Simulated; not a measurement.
# F12Tb4, r2SCAN: a self-consistent calculation at fixed positions

Program: an electronic-structure code (development build), plane waves with its own PAW datasets. The cell is strained, with displaced atoms. It was generated, and needn't be a real material.

## Input

Lengths are in Å, energies in eV and positions fractional. Keys for the starting density, mixing and convergence are left out.

```yaml
crystal:
  lattice:
    - [6.651945, 0.037211, -0.092269]
    - [0.039702, 6.820211, -0.209558]
    - [-0.062107, -0.132206, 4.537307]
  atoms:
    - { symbol: F, position: [0.522114, 0.247597, 0.592487] }
    - { symbol: F, position: [0.976162, 0.743317, 0.086245] }
    - { symbol: F, position: [0.020653, 0.256589, 0.9289] }
    - { symbol: F, position: [0.469899, 0.754114, 0.410817] }
    - { symbol: Tb, position: [0.372279, 0.256777, 0.073205] }
    - { symbol: Tb, position: [0.128942, 0.748147, 0.564401] }
    - { symbol: Tb, position: [0.865826, 0.253852, 0.452534] }
    - { symbol: Tb, position: [0.63733, 0.757863, 0.95359] }
    - { symbol: F, position: [0.163434, 0.068356, 0.370962] }
    - { symbol: F, position: [0.346643, 0.936496, 0.886538] }
    - { symbol: F, position: [0.666789, 0.44088, 0.124205] }
    - { symbol: F, position: [0.842617, 0.563147, 0.622692] }
    - { symbol: F, position: [0.833756, 0.936846, 0.60189] }
    - { symbol: F, position: [0.653543, 0.060632, 0.116728] }
    - { symbol: F, position: [0.338566, 0.568934, 0.890036] }
    - { symbol: F, position: [0.155443, 0.43861, 0.390066] }
kpoints:
  mp_grid: { grid: [3, 3, 4], shift: [0.5, 0.5, 0.0] }
magnetization:
  spin_polarized: false
scf:
  occupations: { method: fermi_dirac }
  lower_state_search: standard
hamiltonian:
  pseudopotentials: { kind: paw }
  xc: r2scan
basis:
  ecutwfc: 500
```

## Result

- Free energy: -49555.8006 eV per cell, -3097.2375 eV per atom (its zero depends on the PAW datasets)
- Energy extrapolated to zero smearing: -49555.8002 eV per cell
- Valence electrons: 160
- k-points at the start of the run: 19
- Spin: not polarised

Electrons near each atom are the smooth valence density's integral over a sphere (radii in Å: F 0.96, Tb 1.40). The spheres may overlap, only waves up to 11 Å⁻¹ are summed, and the values aren't ionic charges.

| Atom | Electrons |
|---|---|
| F 1 | 6.73 |
| F 2 | 6.74 |
| F 3 | 6.73 |
| F 4 | 6.73 |
| Tb 5 | 16.57 |
| Tb 6 | 16.59 |
| Tb 7 | 16.60 |
| Tb 8 | 16.63 |
| F 9 | 6.75 |
| F 10 | 6.78 |
| F 11 | 6.77 |
| F 12 | 6.79 |
| F 13 | 6.76 |
| F 14 | 6.80 |
| F 15 | 6.76 |
| F 16 | 6.79 |

Long-wave Fourier components of the smooth valence density, as the integral over the cell of the density times exp(-iG·r), in electrons:

| h k l | d, Å | Re | Im |
|---|---|---|---|
| 0 1 0 | 6.811 | -0.81 | 0.37 |
| 1 0 0 | 6.650 | -0.06 | 1.04 |
| 1 1 0 | 4.782 | -2.46 | 1.30 |
| 1 -1 0 | 4.734 | -2.52 | 0.15 |
| 0 0 1 | 4.530 | 0.17 | -2.20 |
| 0 1 -1 | 3.880 | 19.4 | 1.59 |
| 1 0 -1 | 3.792 | -31.5 | -1.72 |
| 1 0 1 | 3.697 | -32.5 | 1.92 |
| 0 1 1 | 3.672 | -18.7 | 1.22 |
| 0 2 0 | 3.405 | -40.5 | 2.03 |
| 1 1 -1 | 3.394 | -25.1 | -1.87 |
| 2 0 0 | 3.325 | -1.57 | 0.90 |
| 1 -1 1 | 3.310 | 25.2 | -2.37 |
| 1 -1 -1 | 3.237 | 25.1 | 3.69 |

This state isn't known to be the ground state. Spin polarisation was switched off, and a magnetic state may lie much lower.
